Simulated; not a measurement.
# CBOH3, ωPBEh: a self-consistent calculation at fixed positions

Program: an electronic-structure code (development build), plane waves with its own PAW datasets. The system is an isolated atom, molecule or cluster in a periodic box.

## Input

Lengths are in Å, energies in eV and positions fractional. Keys for the starting density, mixing and convergence are left out.

```yaml
crystal:
  lattice:
    - [9.513758, 0.0, 0.0]
    - [0.0, 11.72812, 0.0]
    - [0.0, 0.0, 9.988435]
  atoms:
    - { symbol: C, position: [0.488889011, 0.391437042, 0.506586488] }
    - { symbol: B, position: [0.531098645, 0.495700185, 0.45357412] }
    - { symbol: O, position: [0.584202604, 0.604344694, 0.396037596] }
    - { symbol: H, position: [0.519631141, 0.366801521, 0.603962404] }
    - { symbol: H, position: [0.415797396, 0.337291566, 0.449404001] }
    - { symbol: H, position: [0.550353532, 0.662708434, 0.458383005] }
kpoints:
  mp_grid: { grid: [1, 1, 1], shift: [0, 0, 0] }
magnetization:
  spin_polarized: false
scf:
  occupations: { method: gaussian, width: 0.0109 }
hamiltonian:
  pseudopotentials: { kind: paw }
  xc: wpbeh
basis:
  ecutwfc: 420
```

## Result

- Free energy: -1020.9382 eV per cell, -170.1564 eV per atom (its zero depends on the PAW datasets)
- Valence electrons: 16
- k-points at the start of the run: 1
- Spin: not polarised

Electrons near each atom are the smooth valence density's integral over a sphere (radii in Å: C 1.06, B 1.15, O 0.95, H 0.66). The spheres may overlap, only waves up to 11 Å⁻¹ are summed, and the values aren't ionic charges.

| Atom | Electrons |
|---|---|
| C 1 | 4.47 |
| B 2 | 3.50 |
| O 3 | 5.87 |
| H 4 | 0.89 |
| H 5 | 0.83 |
| H 6 | 1.01 |

Long-wave Fourier components of the smooth valence density, as its integral over the cell times exp(-iG·r), in electrons:

| h k l | d, Å | Re | Im |
|---|---|---|---|
| 0 1 0 | 11.728 | -12.2 | 0.23 |
| 0 0 1 | 9.988 | -13.6 | -4.21 |
| 1 0 0 | 9.514 | -14.1 | 3.17 |
| 0 1 1 | 7.604 | 13.0 | 3.65 |
| 0 1 -1 | 7.604 | 7.78 | -2.95 |
| 1 1 0 | 7.388 | 8.32 | -2.42 |
| 1 -1 0 | 7.388 | 13.2 | -2.68 |
| 1 0 1 | 6.889 | 14.0 | 1.07 |
| 1 0 -1 | 6.889 | 10.2 | -5.89 |
| 1 1 1 | 5.940 | -11.0 | -0.12 |
| 1 1 -1 | 5.940 | -3.49 | 2.86 |
| 1 -1 1 | 5.940 | -10.4 | -1.45 |
| 1 -1 -1 | 5.940 | -11.9 | 6.54 |
| 0 2 0 | 5.864 | 3.70 | -0.83 |

This state isn't known to be the ground state.
